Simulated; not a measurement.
# PtK2Cl6, r2SCAN: a self-consistent calculation at fixed positions

Program: an electronic-structure code (development build), plane waves with its own PAW datasets. The cell matches entry 2105523 of the Crystallography Open Database, at 1.031 times its volume per atom.

## Input

Lengths are in Å, energies in eV and positions fractional. Keys for the starting density, mixing and convergence are left out.

```yaml
crystal:
  lattice:
    - [0.0, 4.92690849, 4.92690849]
    - [4.92690849, 0.0, 4.92690849]
    - [4.92690849, 4.92690849, 0.0]
  atoms:
    - { symbol: Pt, position: [0.0, 0.0, 0.0] }
    - { symbol: K, position: [0.25, 0.25, 0.25] }
    - { symbol: K, position: [0.75, 0.75, 0.75] }
    - { symbol: Cl, position: [0.7632, 0.2368, 0.2368] }
    - { symbol: Cl, position: [0.2368, 0.7632, 0.2368] }
    - { symbol: Cl, position: [0.2368, 0.7632, 0.7632] }
    - { symbol: Cl, position: [0.7632, 0.2368, 0.7632] }
    - { symbol: Cl, position: [0.2368, 0.2368, 0.7632] }
    - { symbol: Cl, position: [0.7632, 0.7632, 0.2368] }
kpoints:
  mp_grid: { grid: [3, 3, 3], shift: [0.0, 0.0, 0.0] }
magnetization:
  spin_polarized: false
scf:
  occupations: { method: fermi_dirac }
  lower_state_search: "off"
hamiltonian:
  pseudopotentials: { kind: paw }
  xc: r2scan
basis:
  ecutwfc: 500
```

## Result

- Free energy: -22135.9900 eV per cell, -2459.5544 eV per atom (its zero depends on the PAW datasets)
- Energy extrapolated to zero smearing: -22135.9900 eV per cell
- Valence electrons: 78
- k-points at the start of the run: 4
- Spin: not polarised

Electrons near each atom are the smooth valence density's integral over a sphere (radii in Å: Pt 1.40, K 1.40, Cl 1.28). The spheres may overlap, only waves up to 11 Å⁻¹ are summed, and the values aren't ionic charges.

| Atom | Electrons |
|---|---|
| Pt 1 | 17.13 |
| K 2 | 7.78 |
| K 3 | 7.78 |
| Cl 4 | 6.24 |
| Cl 5 | 6.24 |
| Cl 6 | 6.24 |
| Cl 7 | 6.24 |
| Cl 8 | 6.24 |
| Cl 9 | 6.24 |

Long-wave Fourier components of the smooth valence density, as its integral over the cell times exp(-iG·r), in electrons:

| h k l | d, Å | Re | Im |
|---|---|---|---|
| 0 0 1 | 5.689 | 18.2 | 0.00 |
| 0 1 0 | 5.689 | 18.2 | 0.00 |
| 1 0 0 | 5.689 | 18.2 | 0.00 |
| 1 1 1 | 5.689 | 18.2 | 0.00 |
| 0 1 1 | 4.927 | 11.7 | 0.00 |
| 1 0 1 | 4.927 | 11.7 | 0.00 |
| 1 1 0 | 4.927 | 11.7 | 0.00 |
| 0 1 -1 | 3.484 | 15.0 | 0.00 |
| 1 0 -1 | 3.484 | 15.0 | 0.00 |
| 1 1 2 | 3.484 | 15.0 | 0.00 |
| 1 2 1 | 3.484 | 15.0 | 0.00 |
| 1 -1 0 | 3.484 | 15.0 | 0.00 |
| 2 1 1 | 3.484 | 15.0 | 0.00 |
| 0 1 2 | 2.971 | 10.1 | 0.00 |

This state isn't known to be the ground state.
